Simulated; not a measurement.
# C4N8Hg4, r2SCAN: a self-consistent calculation at fixed positions

Program: an electronic-structure code (development build), plane waves with its own PAW datasets. The cell is disordered. It was generated, and needn't be a real material.

## Input

Lengths are in Å, energies in eV and positions fractional. Keys for the starting density, mixing and convergence are left out.

```yaml
crystal:
  lattice:
    - [7.480426, 0.422536, -1.160313]
    - [-1.57515, 5.633741, 0.047024]
    - [0.826353, 0.371235, 6.153427]
  atoms:
    - { symbol: C, position: [0.965734, 0.587219, 0.966823] }
    - { symbol: C, position: [0.802462, 0.854187, 0.220694] }
    - { symbol: C, position: [0.828708, 0.148732, 0.952656] }
    - { symbol: C, position: [0.986364, 0.36049, 0.665929] }
    - { symbol: "N", position: [0.565297, 0.538189, 0.13144] }
    - { symbol: "N", position: [0.49628, 0.33897, 0.765621] }
    - { symbol: "N", position: [0.97508, 0.611923, 0.376812] }
    - { symbol: "N", position: [0.220267, 0.483251, 0.263688] }
    - { symbol: "N", position: [0.457136, 0.772242, 0.362618] }
    - { symbol: "N", position: [0.245314, 0.253429, 0.558927] }
    - { symbol: "N", position: [0.525211, 0.079313, 0.030228] }
    - { symbol: "N", position: [0.072956, 0.969184, 0.765939] }
    - { symbol: Hg, position: [0.324017, 0.697217, 0.83157] }
    - { symbol: Hg, position: [0.730145, 0.747166, 0.654568] }
    - { symbol: Hg, position: [0.181109, 0.007893, 0.188104] }
    - { symbol: Hg, position: [0.67465, 0.225748, 0.417759] }
kpoints:
  mp_grid: { grid: [3, 3, 3], shift: [0.0, 0.0, 0.5] }
magnetization:
  spin_polarized: false
scf:
  occupations: { method: fermi_dirac, width: 0.0638 }
  lower_state_search: "off"
hamiltonian:
  pseudopotentials: { kind: paw }
  xc: r2scan
basis:
  ecutwfc: 500
```

## Result

- Free energy: -59336.7480 eV per cell, -3708.5467 eV per atom (its zero depends on the PAW datasets)
- Energy extrapolated to zero smearing: -59336.6816 eV per cell
- Valence electrons: 136
- k-points at the start of the run: 14
- Spin: not polarised

Electrons near each atom are the smooth valence density's integral over a sphere (radii in Å: C 1.06, N 1.02, Hg 1.40). The spheres may overlap, only waves up to 11 Å⁻¹ are summed, and the values aren't ionic charges.

| Atom | Electrons |
|---|---|
| C 1 | 2.90 |
| C 2 | 2.92 |
| C 3 | 2.90 |
| C 4 | 2.91 |
| N 5 | 4.11 |
| N 6 | 4.16 |
| N 7 | 4.19 |
| N 8 | 4.10 |
| N 9 | 4.15 |
| N 10 | 4.12 |
| N 11 | 4.17 |
| N 12 | 4.17 |
| Hg 13 | 18.28 |
| Hg 14 | 18.33 |
| Hg 15 | 18.28 |
| Hg 16 | 18.30 |

Long-wave Fourier components of the smooth valence density, as the integral over the cell of the density times exp(-iG·r), in electrons:

| h k l | d, Å | Re | Im |
|---|---|---|---|
| 1 0 0 | 7.407 | -9.47 | -0.27 |
| 0 0 1 | 6.217 | -6.78 | 1.57 |
| 0 1 0 | 5.713 | 7.29 | 13.2 |
| 1 -1 0 | 5.077 | -0.63 | -5.61 |
| 1 0 -1 | 4.788 | 7.40 | -19.4 |
| 1 0 1 | 4.736 | -2.81 | -29.9 |
| 0 1 1 | 4.264 | -15.2 | -3.71 |
| 0 1 -1 | 4.152 | 25.5 | 23.4 |
| 1 1 0 | 4.120 | 13.0 | -3.79 |
| 1 -1 -1 | 3.994 | 15.8 | -6.43 |
| 1 -1 1 | 3.873 | -18.2 | 6.67 |
| 2 0 0 | 3.703 | -27.2 | -14.6 |
| 2 -1 0 | 3.462 | 9.92 | -7.00 |
| 1 1 1 | 3.455 | 9.51 | -11.7 |

This state isn't known to be the ground state.
